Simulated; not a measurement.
# LuN, a composed functional: a self-consistent calculation at fixed positions

Program: an electronic-structure code (development build), plane waves with its own PAW datasets. The cell is a known structure type with other elements put in, at an estimated volume, with no exact symmetry. It was generated, and needn't be a real material.

## Input

Lengths are in Å, energies in eV and positions fractional. Keys for the starting density, mixing and convergence are left out.

```yaml
crystal:
  lattice:
    - [-0.00327359, 2.32989369, 2.3360669]
    - [2.32335345, -0.00150387, 2.33429717]
    - [2.32044293, 2.32521345, 0.00140665]
  atoms:
    - { symbol: Lu, position: [0.036315, 0.941681, 0.982332] }
    - { symbol: "N", position: [0.474782, 0.51916, 0.491108] }
kpoints:
  mp_grid: { grid: [7, 7, 7], shift: [0.5, 0.5, 0.0] }
magnetization:
  spin_polarized: false
scf:
  occupations: { method: fermi_dirac }
  lower_state_search: "off"
hamiltonian:
  pseudopotentials: { kind: paw }
  xc:
    exchange: { pbe: { weight: 1.0, kappa: 1.256, mu: 0.1408 } }
    correlation: pbe
basis:
  ecutwfc: 420
```

## Result

- Free energy: -15009.1628 eV per cell, -7504.5814 eV per atom (its zero depends on the PAW datasets)
- Energy extrapolated to zero smearing: -15009.1627 eV per cell
- Valence electrons: 30
- k-points at the start of the run: 172
- Spin: not polarised

Electrons near each atom are the smooth valence density's integral over a sphere (radii in Å: Lu 1.40, N 1.02). The spheres may overlap, only waves up to 11 Å⁻¹ are summed, and the values aren't ionic charges.

| Atom | Electrons |
|---|---|
| Lu 1 | 23.33 |
| N 2 | 4.95 |

Long-wave Fourier components of the smooth valence density, as its integral over the cell times exp(-iG·r), in electrons:

| h k l | d, Å | Re | Im |
|---|---|---|---|
| 1 0 0 | 2.693 | 12.6 | -4.16 |
| 0 1 0 | 2.690 | 11.9 | 6.16 |
| 1 1 1 | 2.688 | 12.5 | 3.68 |
| 0 0 1 | 2.686 | 12.8 | 1.61 |
| 1 1 0 | 2.334 | 17.0 | 2.09 |
| 1 0 1 | 2.328 | 17.0 | -1.09 |
| 0 1 1 | 2.324 | 15.5 | 6.41 |
| 2 1 1 | 1.650 | 11.2 | 0.54 |
| 0 1 -1 | 1.647 | 10.9 | 2.26 |
| 1 0 -1 | 1.647 | 10.6 | -3.13 |
| 1 -1 0 | 1.647 | 9.44 | -5.15 |
| 1 2 1 | 1.647 | 9.37 | 5.64 |
| 1 1 2 | 1.643 | 10.5 | 3.64 |
| 2 1 0 | 1.408 | 6.82 | -0.83 |

This state isn't known to be the ground state.
